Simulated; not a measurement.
# NaHoS2, a composed functional: a self-consistent calculation at fixed positions

Program: an electronic-structure code (development build), plane waves with its own PAW datasets. The cell is a crystal's, with a point defect. It was generated, and needn't be a real material.

## Input

Lengths are in Å, energies in eV and positions fractional. Keys for the starting density, mixing and convergence are left out.

```yaml
crystal:
  lattice:
    - [1.977071, 3.41848, -0.003186]
    - [-1.966803, 3.412552, -0.001441]
    - [-1.973107, 1.131128, 6.494442]
  atoms:
    - { symbol: Na, position: [0.996221, 0.981619, 0.979631] }
    - { symbol: Ho, position: [0.523953, 0.997427, 0.519301] }
    - { symbol: S, position: [0.237878, 0.539879, 0.730453] }
    - { symbol: S, position: [0.745654, 0.491453, 0.277633] }
kpoints:
  mp_grid: { grid: [5, 6, 3], shift: [0.5, 0.0, 0.5] }
magnetization:
  spin_polarized: false
scf:
  occupations: { method: fermi_dirac }
  lower_state_search: standard
hamiltonian:
  pseudopotentials: { kind: paw }
  xc: { exchange: r2scan, correlation: pbe }
basis:
  ecutwfc: 500
```

## Result

- Free energy: -14634.5850 eV per cell, -3658.6463 eV per atom (its zero depends on the PAW datasets)
- Energy extrapolated to zero smearing: -14634.4138 eV per cell
- Valence electrons: 42
- k-points at the start of the run: 46
- Spin: not polarised

Electrons near each atom are the smooth valence density's integral over a sphere (radii in Å: Na 1.40, Ho 1.40, S 1.32). The spheres may overlap, only waves up to 11 Å⁻¹ are summed, and the values aren't ionic charges.

| Atom | Electrons |
|---|---|
| Na 1 | 8.29 |
| Ho 2 | 18.85 |
| S 3 | 5.52 |
| S 4 | 5.40 |

Long-wave Fourier components of the smooth valence density, as the integral over the cell of the density times exp(-iG·r), in electrons:

| h k l | d, Å | Re | Im |
|---|---|---|---|
| 0 0 1 | 6.494 | -11.8 | 3.28 |
| 1 0 0 | 3.368 | -7.18 | 2.33 |
| 1 1 0 | 3.365 | -6.58 | 2.89 |
| 0 1 1 | 3.360 | -7.65 | 3.17 |
| 0 0 2 | 3.247 | 14.6 | -1.38 |
| 1 0 -1 | 3.228 | 14.9 | -1.61 |
| 1 1 1 | 3.222 | 14.2 | -1.31 |
| 0 1 0 | 3.219 | 14.9 | 1.62 |
| 1 1 -1 | 2.798 | 23.8 | -0.18 |
| 1 0 1 | 2.797 | 23.4 | -2.34 |
| 0 1 2 | 2.794 | 23.1 | -1.24 |
| 1 0 -2 | 2.572 | -4.83 | -2.40 |
| 1 1 2 | 2.567 | -4.72 | 6.74 |
| 0 1 -1 | 2.567 | -4.46 | -1.80 |

This state isn't known to be the ground state. Spin polarisation was switched off, and a magnetic state may lie much lower.
